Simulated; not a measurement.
# Yb2C4, r2SCAN: a self-consistent calculation at fixed positions

Program: an electronic-structure code (development build), plane waves with its own PAW datasets. The cell is a known structure type with other elements put in, at an estimated volume. It was generated, and needn't be a real material.

## Input

Lengths are in Å, energies in eV and positions fractional. Keys for the starting density, mixing and convergence are left out.

```yaml
crystal:
  lattice:
    - [0.0, 7.06774521, 0.0]
    - [3.53387261, 0.0, 0.0]
    - [1.7669363, 1.7669363, -2.98234363]
  atoms:
    - { symbol: Yb, position: [0.0, 0.0, 0.0] }
    - { symbol: Yb, position: [0.5, 0.0, 0.0] }
    - { symbol: C, position: [0.19785, 0.3957, 0.2086] }
    - { symbol: C, position: [0.69785, 0.3957, 0.2086] }
    - { symbol: C, position: [0.30215, 0.6043, 0.7914] }
    - { symbol: C, position: [0.80215, 0.6043, 0.7914] }
kpoints:
  mp_grid: { grid: [3, 6, 6], shift: [0.0, 0.0, 0.5] }
magnetization:
  spin_polarized: true
scf:
  occupations: { method: fermi_dirac }
hamiltonian:
  pseudopotentials: { kind: paw }
  xc: r2scan
basis:
  ecutwfc: 500
```

## Result

- Free energy: -28619.7922 eV per cell, -4769.9654 eV per atom (its zero depends on the PAW datasets)
- Energy extrapolated to zero smearing: -28619.7065 eV per cell
- Valence electrons: 64
- k-points at the start of the run: 33
- Spin: collinear
- Total spin moment of the cell: about 0.5 μB

Electrons near each atom are the smooth valence density's integral over a sphere (radii in Å: Yb 1.40, C 1.06). The spheres may overlap, only waves up to 11 Å⁻¹ are summed, and the values aren't ionic charges. The spin moments are the program's own, from other spheres that don't overlap.

| Atom | Electrons | Spin moment, μB |
|---|---|---|
| Yb 1 | 22.21 | 0.28 |
| Yb 2 | 22.21 | 0.28 |
| C 3 | 4.42 | 0.00 |
| C 4 | 4.42 | 0.00 |
| C 5 | 4.42 | 0.00 |
| C 6 | 4.42 | 0.00 |

Long-wave Fourier components of the smooth valence density, as its integral over the cell times exp(-iG·r), in electrons:

| h k l | d, Å | Re | Im |
|---|---|---|---|
| 0 1 0 | 3.040 | 25.5 | 0.00 |
| 0 1 1 | 3.040 | 25.5 | 0.00 |
| 2 0 0 | 3.040 | 25.5 | 0.00 |
| 2 0 1 | 3.040 | 25.5 | 0.00 |
| 0 0 1 | 2.982 | 34.8 | 0.00 |
| 2 1 1 | 2.499 | 36.9 | 0.00 |
| 2 -1 0 | 2.499 | 36.9 | 0.00 |
| 2 1 0 | 1.915 | 23.8 | 0.00 |
| 2 -1 -1 | 1.915 | 23.8 | 0.00 |
| 2 1 2 | 1.915 | 23.8 | 0.00 |
| 2 -1 1 | 1.915 | 23.8 | 0.00 |
| 0 2 1 | 1.767 | 24.2 | 0.00 |
| 4 0 1 | 1.767 | 24.2 | 0.00 |
| 2 0 -1 | 1.733 | 20.9 | 0.00 |

This state isn't known to be the ground state.
